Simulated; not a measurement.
# Ti2Cl2O2, PBEsol: a self-consistent calculation at fixed positions

Program: an electronic-structure code (development build), plane waves with its own PAW datasets. The cell is strained, with displaced atoms. It was generated, and needn't be a real material.

## Input

Lengths are in Å, energies in eV and positions fractional. Keys for the starting density, mixing and convergence are left out.

```yaml
crystal:
  lattice:
    - [3.746964, 0.002294, -0.000902]
    - [0.002046, 3.340425, -0.003052]
    - [-0.00191, -0.00725, 7.937214]
  atoms:
    - { symbol: Ti, position: [0.989903, 0.534449, 0.128984] }
    - { symbol: Ti, position: [0.528377, 0.017149, 0.881568] }
    - { symbol: Cl, position: [0.009953, 0.000972, 0.33556] }
    - { symbol: Cl, position: [0.510545, 0.544125, 0.689821] }
    - { symbol: O, position: [0.002327, 0.991105, 0.938322] }
    - { symbol: O, position: [0.481986, 0.494301, 0.073571] }
kpoints:
  mp_grid: { grid: [5, 5, 3], shift: [0.5, 0.0, 0.0] }
magnetization:
  spin_polarized: false
scf:
  occupations: { method: fermi_dirac }
  lower_state_search: "off"
hamiltonian:
  pseudopotentials: { kind: paw }
  xc: pbesol
basis:
  ecutwfc: 420
```

## Result

- Free energy: -8199.5103 eV per cell, -1366.5850 eV per atom (its zero depends on the PAW datasets)
- Energy extrapolated to zero smearing: -8199.4186 eV per cell
- Valence electrons: 50
- k-points at the start of the run: 38
- Spin: not polarised

Electrons near each atom are the smooth valence density's integral over a sphere (radii in Å: Ti 1.40, Cl 1.28, O 0.95). The spheres may overlap, only waves up to 11 Å⁻¹ are summed, and the values aren't ionic charges.

| Atom | Electrons |
|---|---|
| Ti 1 | 11.51 |
| Ti 2 | 11.68 |
| Cl 3 | 6.29 |
| Cl 4 | 6.35 |
| O 5 | 5.75 |
| O 6 | 5.74 |

Long-wave Fourier components of the smooth valence density, as its integral over the cell times exp(-iG·r), in electrons:

| h k l | d, Å | Re | Im |
|---|---|---|---|
| 0 0 1 | 7.937 | 20.5 | -0.47 |
| 0 0 2 | 3.969 | 1.28 | 0.42 |
| 1 0 0 | 3.747 | 0.12 | 1.42 |
| 1 0 -1 | 3.389 | 0.59 | 15.2 |
| 1 0 1 | 3.388 | -1.99 | -13.4 |
| 0 1 0 | 3.340 | 0.31 | 2.04 |
| 0 1 -1 | 3.081 | -0.55 | -7.28 |
| 0 1 1 | 3.077 | 0.56 | 7.78 |
| 1 0 -2 | 2.725 | 1.18 | 2.11 |
| 1 0 2 | 2.724 | -0.46 | -2.70 |
| 0 0 3 | 2.646 | -1.20 | -0.71 |
| 0 1 -2 | 2.558 | -0.40 | -23.1 |
| 0 1 2 | 2.553 | 4.11 | 21.8 |
| 1 1 0 | 2.495 | 0.57 | 2.45 |

This state isn't known to be the ground state.
